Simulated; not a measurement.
# Rh3Pa, r2SCAN: a self-consistent calculation at fixed positions

Program: an electronic-structure code (development build), plane waves with its own PAW datasets. The cell is disordered. It was generated, and needn't be a real material.

## Input

Lengths are in Å, energies in eV and positions fractional. Keys for the starting density, mixing and convergence are left out.

```yaml
crystal:
  lattice:
    - [4.121513, 0.853341, 0.154451]
    - [-0.304832, 4.811418, -0.397568]
    - [0.0705, 0.445725, 3.725897]
  atoms:
    - { symbol: Rh, position: [0.899737, 0.595713, 0.70402] }
    - { symbol: Rh, position: [0.097304, 0.861332, 0.171772] }
    - { symbol: Rh, position: [0.163436, 0.349457, 0.189776] }
    - { symbol: Pa, position: [0.606723, 0.125452, 0.655783] }
kpoints:
  mp_grid: { grid: [4, 4, 5], shift: [0.5, 0.0, 0.5] }
magnetization:
  spin_polarized: false
scf:
  occupations: { method: fermi_dirac }
  lower_state_search: "off"
hamiltonian:
  pseudopotentials: { kind: paw }
  xc: r2scan
basis:
  ecutwfc: 500
```

## Result

- Free energy: -32903.4100 eV per cell, -8225.8525 eV per atom (its zero depends on the PAW datasets)
- Energy extrapolated to zero smearing: -32903.3351 eV per cell
- Valence electrons: 64
- k-points at the start of the run: 40
- Spin: not polarised

Electrons near each atom are the smooth valence density's integral over a sphere (radii in Å: Rh 1.40, Pa 1.40). The spheres may overlap, only waves up to 11 Å⁻¹ are summed, and the values aren't ionic charges.

| Atom | Electrons |
|---|---|
| Rh 1 | 16.73 |
| Rh 2 | 16.63 |
| Rh 3 | 16.82 |
| Pa 4 | 9.82 |

Long-wave Fourier components of the smooth valence density, as its integral over the cell times exp(-iG·r), in electrons:

| h k l | d, Å | Re | Im |
|---|---|---|---|
| 0 1 0 | 4.790 | -4.82 | 1.36 |
| 1 0 0 | 4.160 | 22.6 | -6.50 |
| 0 0 1 | 3.740 | 3.33 | -5.30 |
| 1 1 0 | 3.374 | -12.6 | 9.22 |
| 0 1 1 | 2.984 | -2.30 | -5.33 |
| 1 -1 0 | 2.951 | -2.70 | -11.3 |
| 0 1 -1 | 2.913 | 5.63 | 6.68 |
| 1 0 1 | 2.891 | -16.2 | -16.6 |
| 1 0 -1 | 2.683 | 24.9 | -2.07 |
| 1 1 1 | 2.609 | 3.93 | -9.09 |
| 1 1 -1 | 2.413 | 2.93 | 7.65 |
| 0 2 0 | 2.395 | -1.13 | 5.72 |
| 1 -1 1 | 2.360 | 11.6 | -7.40 |
| 1 -1 -1 | 2.275 | -3.67 | 9.47 |

This state isn't known to be the ground state.
